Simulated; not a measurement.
# Ge4Cd4Ba2, r2SCAN: a self-consistent calculation at fixed positions

Program: an electronic-structure code (development build), plane waves with its own PAW datasets. The cell is strained, with displaced atoms. It was generated, and needn't be a real material.

## Input

Lengths are in Å, energies in eV and positions fractional. Keys for the starting density, mixing and convergence are left out.

```yaml
crystal:
  lattice:
    - [-2.390927, 7.105853, 5.767844]
    - [4.739449, -0.020184, 0.007421]
    - [2.350559, 2.350562, -5.762201]
  atoms:
    - { symbol: Ge, position: [0.204679, 0.409614, 0.42372] }
    - { symbol: Ge, position: [0.675892, 0.372402, 0.900237] }
    - { symbol: Ge, position: [0.304093, 0.579762, 0.098237] }
    - { symbol: Ge, position: [0.81204, 0.598609, 0.586811] }
    - { symbol: Cd, position: [0.370471, 0.255328, 0.869285] }
    - { symbol: Cd, position: [0.875503, 0.271425, 0.370914] }
    - { symbol: Cd, position: [0.128031, 0.722246, 0.608614] }
    - { symbol: Cd, position: [0.619094, 0.752824, 0.113974] }
    - { symbol: Ba, position: [0.985856, 0.999613, 0.008187] }
    - { symbol: Ba, position: [0.513455, 0.987634, 0.501599] }
kpoints:
  mp_grid: { grid: [2, 4, 3], shift: [0.5, 0.0, 0.0] }
magnetization:
  spin_polarized: false
scf:
  occupations: { method: methfessel_paxton, width: 0.1281 }
  lower_state_search: "off"
hamiltonian:
  pseudopotentials: { kind: paw }
  xc: r2scan
basis:
  ecutwfc: 500
```

## Result

- Free energy: -62217.0544 eV per cell, -6221.7054 eV per atom (its zero depends on the PAW datasets)
- Energy extrapolated to zero smearing: -62217.0531 eV per cell
- Valence electrons: 156
- k-points at the start of the run: 12
- Spin: not polarised

Electrons near each atom are the smooth valence density's integral over a sphere (radii in Å: Ge 1.40, Cd 1.40, Ba 1.40). The spheres may overlap, only waves up to 11 Å⁻¹ are summed, and the values aren't ionic charges.

| Atom | Electrons |
|---|---|
| Ge 1 | 12.98 |
| Ge 2 | 12.93 |
| Ge 3 | 12.89 |
| Ge 4 | 12.91 |
| Cd 5 | 18.75 |
| Cd 6 | 18.73 |
| Cd 7 | 18.75 |
| Cd 8 | 18.73 |
| Ba 9 | 7.37 |
| Ba 10 | 7.36 |

Long-wave Fourier components of the smooth valence density, as its integral over the cell times exp(-iG·r), in electrons:

| h k l | d, Å | Re | Im |
|---|---|---|---|
| 1 0 0 | 8.753 | -1.94 | -0.79 |
| 0 0 1 | 5.963 | -2.01 | 0.19 |
| 1 0 -1 | 5.767 | -46.8 | 4.04 |
| 0 1 0 | 4.389 | -31.3 | -1.89 |
| 1 -1 -1 | 4.379 | -15.3 | 0.84 |
| 2 0 0 | 4.377 | -22.9 | -0.04 |
| 1 0 1 | 4.373 | -27.4 | -0.30 |
| 1 -1 0 | 4.183 | -3.08 | 3.80 |
| 0 1 1 | 4.151 | 7.82 | -3.16 |
| 2 0 -1 | 4.149 | 1.25 | -0.11 |
| 2 -1 -1 | 3.717 | 3.19 | -1.05 |
| 1 1 0 | 3.707 | -2.05 | 5.77 |
| 2 -1 0 | 3.362 | -8.56 | -3.84 |
| 1 1 1 | 3.333 | -8.84 | -1.55 |

This state isn't known to be the ground state.
